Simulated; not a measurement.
# F6NaTiRb2, r2SCAN: a self-consistent calculation at fixed positions

Program: an electronic-structure code (development build), plane waves with its own PAW datasets. The cell is a known structure type with other elements put in, at an estimated volume. It was generated, and needn't be a real material.

## Input

Lengths are in Å, energies in eV and positions fractional. Keys for the starting density, mixing and convergence are left out.

```yaml
crystal:
  lattice:
    - [0.0, 4.3739034, 4.3739034]
    - [4.3739034, 0.0, 4.3739034]
    - [4.3739034, 4.3739034, 0.0]
  atoms:
    - { symbol: F, position: [0.785, 0.215, 0.215] }
    - { symbol: F, position: [0.215, 0.785, 0.215] }
    - { symbol: F, position: [0.215, 0.785, 0.785] }
    - { symbol: F, position: [0.785, 0.215, 0.785] }
    - { symbol: F, position: [0.215, 0.215, 0.785] }
    - { symbol: F, position: [0.785, 0.785, 0.215] }
    - { symbol: Na, position: [0.5, 0.5, 0.5] }
    - { symbol: Ti, position: [0.0, 0.0, 0.0] }
    - { symbol: Rb, position: [0.25, 0.25, 0.25] }
    - { symbol: Rb, position: [0.75, 0.75, 0.75] }
kpoints:
  mp_grid: { grid: [4, 4, 4], shift: [0.0, 0.0, 0.0] }
magnetization:
  spin_polarized: false
scf:
  occupations: { method: fermi_dirac }
  lower_state_search: "off"
hamiltonian:
  pseudopotentials: { kind: paw }
  xc: r2scan
basis:
  ecutwfc: 500
```

## Result

- Free energy: -15422.3792 eV per cell, -1542.2379 eV per atom (its zero depends on the PAW datasets)
- Energy extrapolated to zero smearing: -15422.2473 eV per cell
- Valence electrons: 81
- k-points at the start of the run: 8
- Spin: not polarised

Electrons near each atom are the smooth valence density's integral over a sphere (radii in Å: F 0.96, Na 1.40, Ti 1.40, Rb 1.40). The spheres may overlap, only waves up to 11 Å⁻¹ are summed, and the values aren't ionic charges.

| Atom | Electrons |
|---|---|
| F 1 | 6.78 |
| F 2 | 6.78 |
| F 3 | 6.78 |
| F 4 | 6.78 |
| F 5 | 6.78 |
| F 6 | 6.78 |
| Na 7 | 8.19 |
| Ti 8 | 12.52 |
| Rb 9 | 7.44 |
| Rb 10 | 7.44 |

Long-wave Fourier components of the smooth valence density, as its integral over the cell times exp(-iG·r), in electrons:

| h k l | d, Å | Re | Im |
|---|---|---|---|
| 0 0 1 | 5.051 | 10.4 | 0.00 |
| 0 1 0 | 5.051 | 10.4 | 0.00 |
| 1 0 0 | 5.051 | 10.4 | 0.00 |
| 1 1 1 | 5.051 | 10.4 | 0.00 |
| 0 1 1 | 4.374 | 18.5 | 0.00 |
| 1 0 1 | 4.374 | 18.5 | 0.00 |
| 1 1 0 | 4.374 | 18.5 | 0.00 |
| 0 1 -1 | 3.093 | 13.6 | 0.00 |
| 1 0 -1 | 3.093 | 13.6 | 0.00 |
| 1 1 2 | 3.093 | 13.6 | 0.00 |
| 1 2 1 | 3.093 | 13.6 | 0.00 |
| 1 -1 0 | 3.093 | 13.6 | 0.00 |
| 2 1 1 | 3.093 | 13.6 | 0.00 |
| 0 1 2 | 2.638 | -1.60 | 0.00 |

This state isn't known to be the ground state.
